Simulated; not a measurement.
# Cr4O6, PBE: a self-consistent calculation at fixed positions

Program: an electronic-structure code (development build), plane waves with its own PAW datasets. The cell matches entry 9014067 of the Crystallography Open Database, at 0.971 times its volume per atom.

## Input

Lengths are in Å, energies in eV and positions fractional. Keys for the starting density, mixing and convergence are left out.

```yaml
crystal:
  lattice:
    - [2.292229, 3.970256, 0.0]
    - [-2.292229, 3.970256, 0.0]
    - [0.0, -2.646834, 4.252019]
  atoms:
    - { symbol: Cr, position: [0.3447, 0.3447, 0.0341] }
    - { symbol: Cr, position: [0.1553, 0.1553, 0.4659] }
    - { symbol: Cr, position: [0.6553, 0.6553, 0.9659] }
    - { symbol: Cr, position: [0.8447, 0.8447, 0.5341] }
    - { symbol: O, position: [0.5705, 0.9295, 0.75] }
    - { symbol: O, position: [0.25, 0.5705, 0.75] }
    - { symbol: O, position: [0.9295, 0.25, 0.75] }
    - { symbol: O, position: [0.4295, 0.0705, 0.25] }
    - { symbol: O, position: [0.75, 0.4295, 0.25] }
    - { symbol: O, position: [0.0705, 0.75, 0.25] }
kpoints:
  mp_grid: { grid: [5, 5, 4], shift: [0.5, 0.5, 0.5] }
magnetization:
  spin_polarized: false
scf:
  occupations: { method: methfessel_paxton, width: 0.0114 }
  lower_state_search: "off"
hamiltonian:
  pseudopotentials: { kind: paw }
  xc: pbe
basis:
  ecutwfc: 420
```

## Result

- Free energy: -16914.6401 eV per cell, -1691.4640 eV per atom (its zero depends on the PAW datasets)
- Energy extrapolated to zero smearing: -16914.6400 eV per cell
- Valence electrons: 92
- k-points at the start of the run: 30
- Spin: not polarised

Electrons near each atom are the smooth valence density's integral over a sphere (radii in Å: Cr 1.40, O 0.95). The spheres may overlap, only waves up to 11 Å⁻¹ are summed, and the values aren't ionic charges.

| Atom | Electrons |
|---|---|
| Cr 1 | 15.77 |
| Cr 2 | 15.77 |
| Cr 3 | 15.77 |
| Cr 4 | 15.77 |
| O 5 | 5.96 |
| O 6 | 5.96 |
| O 7 | 5.96 |
| O 8 | 5.96 |
| O 9 | 5.96 |
| O 10 | 5.96 |

Long-wave Fourier components of the smooth valence density, as its integral over the cell times exp(-iG·r), in electrons:

| h k l | d, Å | Re | Im |
|---|---|---|---|
| 1 0 -1 | 3.371 | -16.3 | 0.00 |
| 0 1 -1 | 3.371 | -16.3 | 0.00 |
| 1 1 0 | 3.371 | -16.3 | 0.00 |
| 0 1 1 | 2.486 | -22.5 | 0.00 |
| 1 0 1 | 2.486 | -22.5 | 0.00 |
| 1 1 -2 | 2.486 | -22.5 | 0.00 |
| 1 2 -1 | 2.292 | 19.8 | 0.00 |
| 1 -1 0 | 2.292 | 19.8 | 0.00 |
| 2 1 -1 | 2.292 | 19.8 | 0.00 |
| 0 0 2 | 2.126 | 5.96 | 0.00 |
| 1 -1 1 | 2.018 | -15.9 | 0.00 |
| 1 -1 -1 | 2.018 | 15.9 | 0.00 |
| 2 1 -2 | 2.018 | -15.9 | 0.00 |
| 1 2 0 | 2.018 | -15.9 | 0.00 |

This state isn't known to be the ground state.
